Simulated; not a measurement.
# I2Ca2O4F4, PBE with spin-orbit coupling: a self-consistent calculation at fixed positions

Program: an electronic-structure code (development build), plane waves with its own PAW datasets. The cell is a known structure type with other elements put in, at an estimated volume. It was generated, and needn't be a real material.

## Input

Lengths are in Å, energies in eV and positions fractional. Keys for the starting density, mixing and convergence are left out.

```yaml
crystal:
  lattice:
    - [3.537438, 3.713475, 0.0]
    - [3.537438, -3.713475, 0.0]
    - [0.0, 0.0, -7.50537]
  atoms:
    - { symbol: I, position: [0.53831, 0.46169, 0.75] }
    - { symbol: I, position: [0.46169, 0.53831, 0.25] }
    - { symbol: Ca, position: [0.0, 0.0, 0.0] }
    - { symbol: Ca, position: [0.0, 0.0, 0.5] }
    - { symbol: O, position: [0.6881, 0.3119, 0.9388] }
    - { symbol: O, position: [0.3119, 0.6881, 0.4388] }
    - { symbol: O, position: [0.3119, 0.6881, 0.0612] }
    - { symbol: O, position: [0.6881, 0.3119, 0.5612] }
    - { symbol: F, position: [0.248, 0.1736, 0.75] }
    - { symbol: F, position: [0.752, 0.8264, 0.25] }
    - { symbol: F, position: [0.1736, 0.248, 0.25] }
    - { symbol: F, position: [0.8264, 0.752, 0.75] }
kpoints:
  mp_grid: { grid: [4, 4, 3], shift: [0.5, 0.5, 0.5] }
magnetization:
  noncollinear: true
  spin_orbit: true
scf:
  occupations: { method: gaussian, width: 0.0327 }
hamiltonian:
  pseudopotentials: { kind: paw_fr }
  xc: pbe
basis:
  ecutwfc: 420
```

## Result

- Free energy: -24165.8162 eV per cell, -2013.8180 eV per atom (its zero depends on the PAW datasets)
- Energy extrapolated to zero smearing: -24165.8125 eV per cell
- Valence electrons: 106
- k-points at the start of the run: 12
- Spin: spinor wavefunctions, with every site's spin moment under 0.01 μB

Electrons near each atom are the smooth valence density's integral over a sphere (radii in Å: I 1.40, Ca 1.40, O 0.95, F 0.96). The spheres may overlap, only waves up to 11 Å⁻¹ are summed, and the values aren't ionic charges.

| Atom | Electrons |
|---|---|
| I 1 | 15.96 |
| I 2 | 15.96 |
| Ca 3 | 8.43 |
| Ca 4 | 8.43 |
| O 5 | 5.76 |
| O 6 | 5.76 |
| O 7 | 5.76 |
| O 8 | 5.76 |
| F 9 | 6.75 |
| F 10 | 6.75 |
| F 11 | 6.75 |
| F 12 | 6.75 |

Long-wave Fourier components of the smooth valence density, as its integral over the cell times exp(-iG·r), in electrons:

| h k l | d, Å | Re | Im |
|---|---|---|---|
| 0 1 0 | 5.123 | -13.2 | 0.00 |
| 1 0 0 | 5.123 | -13.2 | 0.00 |
| 0 1 1 | 4.231 | 11.7 | 0.00 |
| 0 1 -1 | 4.231 | -11.7 | 0.00 |
| 1 0 1 | 4.231 | -11.7 | 0.00 |
| 1 0 -1 | 4.231 | 11.7 | 0.00 |
| 0 0 2 | 3.753 | -19.7 | 0.00 |
| 1 -1 0 | 3.713 | 40.4 | 0.00 |
| 1 1 0 | 3.537 | 34.0 | 0.00 |
| 1 -1 1 | 3.328 | 25.0 | 0.00 |
| 1 -1 -1 | 3.328 | -25.0 | 0.00 |
| 0 1 2 | 3.027 | 20.5 | 0.00 |
| 0 1 -2 | 3.027 | 20.5 | 0.00 |
| 1 0 2 | 3.027 | 20.5 | 0.00 |

This state isn't known to be the ground state.
